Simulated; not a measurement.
# Ge4N4O2, PBE0: a self-consistent calculation at fixed positions

Program: an electronic-structure code (development build), plane waves with its own PAW datasets. The cell is strained, with displaced atoms. It was generated, and needn't be a real material.

## Input

Lengths are in Å, energies in eV and positions fractional. Keys for the starting density, mixing and convergence are left out.

```yaml
crystal:
  lattice:
    - [4.767106, 2.800563, -0.044891]
    - [4.785885, -2.830994, 0.022269]
    - [0.012396, 0.059637, -5.085515]
  atoms:
    - { symbol: Ge, position: [0.31475, 0.042381, 0.639034] }
    - { symbol: Ge, position: [0.646517, 0.975248, 0.128053] }
    - { symbol: Ge, position: [0.974086, 0.667421, 0.644586] }
    - { symbol: Ge, position: [0.030236, 0.328564, 0.139787] }
    - { symbol: "N", position: [0.347681, 0.042551, 0.283275] }
    - { symbol: "N", position: [0.675562, 0.91713, 0.821868] }
    - { symbol: "N", position: [0.933024, 0.677634, 0.303019] }
    - { symbol: "N", position: [0.068089, 0.338953, 0.799203] }
    - { symbol: O, position: [0.253141, 0.741353, 0.772638] }
    - { symbol: O, position: [0.760937, 0.25282, 0.257218] }
kpoints:
  mp_grid: { grid: [2, 2, 2], shift: [0, 0, 0] }
magnetization:
  spin_polarized: false
scf:
  occupations: { method: fermi_dirac }
hamiltonian:
  pseudopotentials: { kind: paw }
  xc: pbe0
basis:
  ecutwfc: 420
```

## Result

The hybrid ran on the mesh above. Its free energy and density were then corrected to a 4×4×4 mesh, by adding the change that a PBE run showed between the two meshes.

- Free energy: -19851.1336 eV per cell, -1985.1134 eV per atom (its zero depends on the PAW datasets)
- Valence electrons: 88
- k-points at the start of the run: 8
- Spin: not polarised

Electrons near each atom are the smooth valence density's integral over a sphere (radii in Å: Ge 1.40, N 1.02, O 0.95). The spheres may overlap, only waves up to 11 Å⁻¹ are summed, and the values aren't ionic charges.

| Atom | Electrons |
|---|---|
| Ge 1 | 14.03 |
| Ge 2 | 14.98 |
| Ge 3 | 14.47 |
| Ge 4 | 14.31 |
| N 5 | 5.30 |
| N 6 | 5.42 |
| N 7 | 5.15 |
| N 8 | 5.36 |
| O 9 | 5.64 |
| O 10 | 5.68 |

Long-wave Fourier components of the smooth valence density, as the integral over the cell of the density times exp(-iG·r), in electrons:

| h k l | d, Å | Re | Im |
|---|---|---|---|
| 0 0 1 | 5.084 | 2.37 | 0.34 |
| 0 1 0 | 4.865 | 14.7 | -0.07 |
| 1 0 0 | 4.837 | 14.9 | -1.35 |
| 1 1 0 | 4.776 | -33.0 | -1.27 |
| 0 1 -1 | 3.547 | 18.2 | -7.43 |
| 1 0 1 | 3.545 | 14.9 | 11.4 |
| 1 1 1 | 3.490 | -3.21 | 0.12 |
| 0 1 1 | 3.484 | -15.3 | -9.62 |
| 1 1 -1 | 3.473 | 0.17 | 0.14 |
| 1 0 -1 | 3.465 | -18.6 | 7.82 |
| 1 -1 0 | 2.815 | -21.7 | -0.08 |
| 1 2 0 | 2.780 | -29.7 | -1.23 |
| 2 1 0 | 2.764 | -25.4 | -0.45 |
| 0 0 2 | 2.542 | -23.1 | -25.2 |

This state isn't known to be the ground state.
